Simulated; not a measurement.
# Zn2Al4O8, a composed functional: a self-consistent calculation at fixed positions

Program: an electronic-structure code (development build), plane waves with its own PAW datasets. The cell matches entry 9006202 of the Crystallography Open Database, at 1.019 times its volume per atom.

## Input

Lengths are in Å, energies in eV and positions fractional. Keys for the starting density, mixing and convergence are left out.

```yaml
crystal:
  lattice:
    - [0.0, 4.06888737, 4.06888737]
    - [4.06888737, 0.0, 4.06888737]
    - [4.06888737, 4.06888737, 0.0]
  atoms:
    - { symbol: Zn, position: [0.125, 0.125, 0.125] }
    - { symbol: Zn, position: [0.875, 0.875, 0.875] }
    - { symbol: Al, position: [0.5, 0.5, 0.5] }
    - { symbol: Al, position: [0.0, 0.5, 0.5] }
    - { symbol: Al, position: [0.5, 0.5, 0.0] }
    - { symbol: Al, position: [0.5, 0.0, 0.5] }
    - { symbol: O, position: [0.2635, 0.2635, 0.2635] }
    - { symbol: O, position: [0.2905, 0.7365, 0.7365] }
    - { symbol: O, position: [0.2635, 0.2635, 0.7095] }
    - { symbol: O, position: [0.7365, 0.2905, 0.7365] }
    - { symbol: O, position: [0.7095, 0.2635, 0.2635] }
    - { symbol: O, position: [0.7365, 0.7365, 0.7365] }
    - { symbol: O, position: [0.2635, 0.7095, 0.2635] }
    - { symbol: O, position: [0.7365, 0.7365, 0.2905] }
kpoints:
  mp_grid: { grid: [4, 4, 4], shift: [0.0, 0.0, 0.0] }
magnetization:
  spin_polarized: false
scf:
  occupations: { method: fermi_dirac }
  lower_state_search: "off"
hamiltonian:
  pseudopotentials: { kind: paw }
  xc: { exchange: { rpbe: 0.88, rpw86: 0.12 }, correlation: lyp }
basis:
  ecutwfc: 420
```

## Result

- Free energy: -13404.0223 eV per cell, -957.4302 eV per atom (its zero depends on the PAW datasets)
- Energy extrapolated to zero smearing: -13404.0223 eV per cell
- Valence electrons: 84
- k-points at the start of the run: 8
- Spin: not polarised

Electrons near each atom are the smooth valence density's integral over a sphere (radii in Å: Zn 1.40, Al 1.40, O 0.95). The spheres may overlap, only waves up to 11 Å⁻¹ are summed, and the values aren't ionic charges.

| Atom | Electrons |
|---|---|
| Zn 1 | 11.90 |
| Zn 2 | 11.90 |
| Al 3 | 3.63 |
| Al 4 | 3.63 |
| Al 5 | 3.63 |
| Al 6 | 3.63 |
| O 7 | 5.88 |
| O 8 | 5.88 |
| O 9 | 5.88 |
| O 10 | 5.88 |
| O 11 | 5.88 |
| O 12 | 5.88 |
| O 13 | 5.88 |
| O 14 | 5.88 |

Long-wave Fourier components of the smooth valence density, as its integral over the cell times exp(-iG·r), in electrons:

| h k l | d, Å | Re | Im |
|---|---|---|---|
| 0 0 1 | 4.698 | 5.88 | 0.00 |
| 0 1 0 | 4.698 | 5.88 | 0.00 |
| 1 0 0 | 4.698 | 5.88 | 0.00 |
| 1 1 1 | 4.698 | -5.88 | 0.00 |
| 0 1 -1 | 2.877 | 17.5 | 0.00 |
| 1 0 -1 | 2.877 | 17.5 | 0.00 |
| 1 1 2 | 2.877 | -17.5 | 0.00 |
| 1 2 1 | 2.877 | -17.5 | 0.00 |
| 1 -1 0 | 2.877 | 17.5 | 0.00 |
| 2 1 1 | 2.877 | -17.5 | 0.00 |
| 0 1 2 | 2.454 | -9.49 | 0.00 |
| 0 2 1 | 2.454 | -9.49 | 0.00 |
| 1 0 2 | 2.454 | -9.49 | 0.00 |
| 1 1 -1 | 2.454 | 9.49 | 0.00 |

This state isn't known to be the ground state.
